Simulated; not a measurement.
# Mg6Au2, PBE: a self-consistent calculation at fixed positions

Program: an electronic-structure code (development build), plane waves with its own PAW datasets. The cell matches entry 1510237 of the Crystallography Open Database, at 1.006 times its volume per atom.

## Input

Lengths are in Å, energies in eV and positions fractional. Keys for the starting density, mixing and convergence are left out.

```yaml
crystal:
  lattice:
    - [4.649063, 0.0, 0.0]
    - [-2.324531, 4.026209, 0.0]
    - [0.0, 0.0, 8.476524]
  atoms:
    - { symbol: Mg, position: [0.3333, 0.6667, 0.583] }
    - { symbol: Mg, position: [0.6666, 0.3333, 0.083] }
    - { symbol: Mg, position: [0.3333, 0.6667, 0.917] }
    - { symbol: Mg, position: [0.6667, 0.3334, 0.417] }
    - { symbol: Au, position: [0.0, 0.0, 0.25] }
    - { symbol: Au, position: [0.0, 0.0, 0.75] }
    - { symbol: Mg, position: [0.3333, 0.6667, 0.25] }
    - { symbol: Mg, position: [0.6666, 0.3333, 0.75] }
kpoints:
  mp_grid: { grid: [5, 5, 2], shift: [0.0, 0.0, 0.0] }
magnetization:
  spin_polarized: false
scf:
  occupations: { method: fermi_dirac, width: 0.1147 }
  lower_state_search: "off"
hamiltonian:
  pseudopotentials: { kind: paw }
  xc: pbe
basis:
  ecutwfc: 420
```

## Result

- Free energy: -37842.6446 eV per cell, -4730.3306 eV per atom (its zero depends on the PAW datasets)
- Energy extrapolated to zero smearing: -37842.5836 eV per cell
- Valence electrons: 98
- k-points at the start of the run: 26
- Spin: not polarised

Electrons near each atom are the smooth valence density's integral over a sphere (radii in Å: Mg 1.40, Au 1.40). The spheres may overlap, only waves up to 11 Å⁻¹ are summed, and the values aren't ionic charges.

| Atom | Electrons |
|---|---|
| Mg 1 | 8.96 |
| Mg 2 | 8.96 |
| Mg 3 | 8.96 |
| Mg 4 | 8.96 |
| Au 5 | 17.87 |
| Au 6 | 17.87 |
| Mg 7 | 9.22 |
| Mg 8 | 9.22 |

Long-wave Fourier components of the smooth valence density, as its integral over the cell times exp(-iG·r), in electrons:

| h k l | d, Å | Re | Im |
|---|---|---|---|
| 0 0 2 | 4.238 | -29.5 | 0.00 |
| 0 1 0 | 4.026 | 4.94 | 0.00 |
| 1 0 0 | 4.026 | 4.94 | -0.01 |
| 1 -1 0 | 4.026 | 4.93 | -0.01 |
| 0 1 1 | 3.637 | 0.11 | 0.00 |
| 0 1 -1 | 3.637 | -0.10 | 0.00 |
| 1 0 1 | 3.637 | -0.11 | 0.00 |
| 1 0 -1 | 3.637 | 0.10 | 0.00 |
| 1 -1 1 | 3.637 | 0.11 | 0.00 |
| 1 -1 -1 | 3.637 | -0.11 | 0.00 |
| 0 1 2 | 2.919 | -22.7 | 0.00 |
| 0 1 -2 | 2.919 | -22.7 | 0.00 |
| 1 0 2 | 2.919 | -22.7 | 0.00 |
| 1 0 -2 | 2.919 | -22.7 | 0.00 |

This state isn't known to be the ground state.
